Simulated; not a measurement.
# Mn, a composed functional: a self-consistent calculation at fixed positions

Program: an electronic-structure code (development build), plane waves with its own PAW datasets. The system is an isolated atom, molecule or cluster in a periodic box.

## Input

Lengths are in Å, energies in eV and positions fractional. Keys for the starting density, mixing and convergence are left out.

```yaml
crystal:
  lattice:
    - [11.581586, 0.0, 0.0]
    - [0.0, 11.868496, 0.0]
    - [0.0, 0.0, 9.480482]
  atoms:
    - { symbol: Mn, position: [0.0906, 0.393953, 0.30404] }
kpoints:
  mp_grid: { grid: [1, 1, 1], shift: [0.0, 0.0, 0.0] }
magnetization:
  spin_polarized: false
scf:
  occupations: { method: fermi_dirac }
  lower_state_search: "off"
hamiltonian:
  pseudopotentials: { kind: paw }
  xc: { exchange: rpw86, correlation: lda }
basis:
  ecutwfc: 420
```

## Result

- Free energy: -3943.4675 eV per cell, -3943.4675 eV per atom (its zero depends on the PAW datasets)
- Energy extrapolated to zero smearing: -3943.0630 eV per cell
- Valence electrons: 15
- k-points at the start of the run: 1
- Spin: not polarised

Electrons near each atom are the smooth valence density's integral over a sphere (radii in Å: Mn 1.40). The spheres may overlap, only waves up to 11 Å⁻¹ are summed, and the values aren't ionic charges.

| Atom | Electrons |
|---|---|
| Mn 1 | 13.69 |

Long-wave Fourier components of the smooth valence density, as its integral over the cell times exp(-iG·r), in electrons:

| h k l | d, Å | Re | Im |
|---|---|---|---|
| 0 1 0 | 11.868 | -11.4 | -8.98 |
| 1 0 0 | 11.582 | 12.2 | -7.82 |
| 0 0 1 | 9.480 | -4.75 | -13.5 |
| 1 1 0 | 8.289 | -14.0 | -1.36 |
| 1 -1 0 | 8.289 | -4.63 | 13.3 |
| 0 1 1 | 7.407 | -4.45 | 13.1 |
| 0 1 -1 | 7.407 | 11.7 | -7.43 |
| 1 0 1 | 7.336 | -10.9 | -8.51 |
| 1 0 -1 | 7.336 | 3.15 | 13.5 |
| 1 1 1 | 6.240 | 3.23 | 13.1 |
| 1 1 -1 | 6.240 | 5.69 | -12.2 |
| 1 -1 1 | 6.240 | 13.5 | -0.06 |
| 1 -1 -1 | 6.240 | -10.5 | -8.41 |
| 0 2 0 | 5.934 | 3.15 | 13.0 |

A later search on this cell and these settings reached a state 27 meV per atom lower, so the state above isn't the ground state.
